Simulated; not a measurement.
# Cd6Sb6Ca3, PBEsol: a self-consistent calculation at fixed positions

Program: an electronic-structure code (development build), plane waves with its own PAW datasets. The cell is a slab in vacuum. It was generated, and needn't be a real material.

## Input

Lengths are in Å, energies in eV and positions fractional. Keys for the starting density, mixing and convergence are left out.

```yaml
crystal:
  lattice:
    - [9.12027, 0.0, 0.0]
    - [-1.192424, -4.48891, 0.0]
    - [0.0, 0.0, 21.979635]
  atoms:
    - { symbol: Cd, position: [0.554686, 0.997804, 0.141295] }
    - { symbol: Cd, position: [0.771855, 0.628512, 0.295428] }
    - { symbol: Cd, position: [0.996379, 0.201872, 0.435749] }
    - { symbol: Cd, position: [0.701729, 0.61222, 0.035655] }
    - { symbol: Cd, position: [0.932699, 0.249882, 0.178185] }
    - { symbol: Cd, position: [0.11966, 0.805006, 0.3574] }
    - { symbol: Sb, position: [0.880883, 0.246758, 0.067136] }
    - { symbol: Sb, position: [0.101084, 0.851312, 0.233475] }
    - { symbol: Sb, position: [0.368172, 0.346929, 0.382091] }
    - { symbol: Sb, position: [0.373653, 0.498889, 0.121589] }
    - { symbol: Sb, position: [0.532597, 0.97835, 0.249495] }
    - { symbol: Sb, position: [0.817332, 0.725426, 0.438349] }
    - { symbol: Ca, position: [0.1336, 0.813598, 0.079468] }
    - { symbol: Ca, position: [0.33865, 0.445517, 0.250139] }
    - { symbol: Ca, position: [0.545305, 0.003398, 0.413491] }
kpoints:
  mp_grid: { grid: [2, 4, 1], shift: [0.0, 0.0, 0.0] }
magnetization:
  spin_polarized: false
scf:
  occupations: { method: fermi_dirac, width: 0.0477 }
  lower_state_search: "off"
hamiltonian:
  pseudopotentials: { kind: paw }
  xc: pbesol
basis:
  ecutwfc: 420
```

## Result

- Free energy: -92932.0884 eV per cell, -6195.4726 eV per atom (its zero depends on the PAW datasets)
- Energy extrapolated to zero smearing: -92932.0674 eV per cell
- Valence electrons: 240
- k-points at the start of the run: 6
- Spin: not polarised

Electrons near each atom are the smooth valence density's integral over a sphere (radii in Å: Cd 1.40, Sb 1.40, Ca 1.40). The spheres may overlap, only waves up to 11 Å⁻¹ are summed, and the values aren't ionic charges.

| Atom | Electrons |
|---|---|
| Cd 1 | 18.98 |
| Cd 2 | 18.53 |
| Cd 3 | 18.80 |
| Cd 4 | 18.62 |
| Cd 5 | 18.77 |
| Cd 6 | 18.68 |
| Sb 7 | 13.27 |
| Sb 8 | 13.16 |
| Sb 9 | 13.22 |
| Sb 10 | 13.25 |
| Sb 11 | 13.33 |
| Sb 12 | 13.23 |
| Ca 13 | 8.38 |
| Ca 14 | 8.69 |
| Ca 15 | 8.50 |

Long-wave Fourier components of the smooth valence density, as its integral over the cell times exp(-iG·r), in electrons:

| h k l | d, Å | Re | Im |
|---|---|---|---|
| 0 0 1 | 21.980 | 5.62 | -161 |
| 0 0 2 | 10.990 | -12.4 | -2.57 |
| 1 0 0 | 8.815 | 15.9 | 23.0 |
| 1 0 1 | 8.181 | -14.4 | 10.4 |
| 1 0 -1 | 8.181 | -22.0 | 21.1 |
| 0 0 3 | 7.327 | -1.05 | -57.9 |
| 1 0 2 | 6.876 | 22.6 | 37.5 |
| 1 0 -2 | 6.876 | 0.48 | 4.75 |
| 1 0 3 | 5.634 | 7.83 | -7.48 |
| 1 0 -3 | 5.634 | -7.26 | 14.3 |
| 0 0 4 | 5.495 | -20.5 | 10.0 |
| 1 0 4 | 4.663 | 14.8 | 38.1 |
| 1 0 -4 | 4.663 | -0.04 | 16.8 |
| 1 -1 0 | 4.494 | 6.62 | 1.09 |

This state isn't known to be the ground state.
